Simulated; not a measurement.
# TlBiS2, PBE: a self-consistent calculation at fixed positions

Program: an electronic-structure code (development build), plane waves with its own PAW datasets. The cell is strained, with displaced atoms. It was generated, and needn't be a real material.

## Input

Lengths are in Å, energies in eV and positions fractional. Keys for the starting density, mixing and convergence are left out.

```yaml
crystal:
  lattice:
    - [2.10432, 3.669517, 0.011868]
    - [-2.110656, 3.673175, 0.013415]
    - [-0.000637, -2.421634, 7.515305]
  atoms:
    - { symbol: Tl, position: [0.525376, 0.497245, 0.511109] }
    - { symbol: Bi, position: [0.987104, 0.997365, 0.990364] }
    - { symbol: S, position: [0.259871, 0.251435, 0.79323] }
    - { symbol: S, position: [0.719717, 0.730635, 0.210849] }
kpoints:
  mp_grid: { grid: [5, 5, 3], shift: [0.0, 0.5, 0.0] }
magnetization:
  spin_polarized: false
scf:
  occupations: { method: fermi_dirac, width: 0.1435 }
  lower_state_search: "off"
hamiltonian:
  pseudopotentials: { kind: paw }
  xc: pbe
basis:
  ecutwfc: 420
```

## Result

- Free energy: -25646.4505 eV per cell, -6411.6126 eV per atom (its zero depends on the PAW datasets)
- Energy extrapolated to zero smearing: -25646.4484 eV per cell
- Valence electrons: 40
- k-points at the start of the run: 38
- Spin: not polarised

Electrons near each atom are the smooth valence density's integral over a sphere (radii in Å: Tl 1.40, Bi 1.40, S 1.32). The spheres may overlap, only waves up to 11 Å⁻¹ are summed, and the values aren't ionic charges.

| Atom | Electrons |
|---|---|
| Tl 1 | 11.13 |
| Bi 2 | 12.56 |
| S 3 | 5.22 |
| S 4 | 5.15 |

Long-wave Fourier components of the smooth valence density, as its integral over the cell times exp(-iG·r), in electrons:

| h k l | d, Å | Re | Im |
|---|---|---|---|
| 0 0 1 | 7.524 | 4.42 | 1.53 |
| 0 0 2 | 3.762 | 11.6 | 0.13 |
| 1 1 -1 | 3.620 | 0.60 | 0.89 |
| 0 1 0 | 3.613 | 0.60 | -0.02 |
| 1 0 0 | 3.607 | 0.26 | 1.97 |
| 1 1 0 | 3.498 | 10.4 | -1.03 |
| 0 1 -1 | 3.476 | 10.4 | -0.15 |
| 1 0 -1 | 3.472 | 10.4 | -1.02 |
| 0 1 1 | 3.075 | 20.3 | 0.48 |
| 1 0 1 | 3.070 | 19.9 | -0.21 |
| 1 1 -2 | 3.068 | 20.2 | 0.57 |
| 1 1 1 | 2.858 | -1.15 | 2.32 |
| 0 1 -2 | 2.837 | -1.16 | -1.96 |
| 1 0 -2 | 2.836 | -0.94 | -0.33 |

This state isn't known to be the ground state.
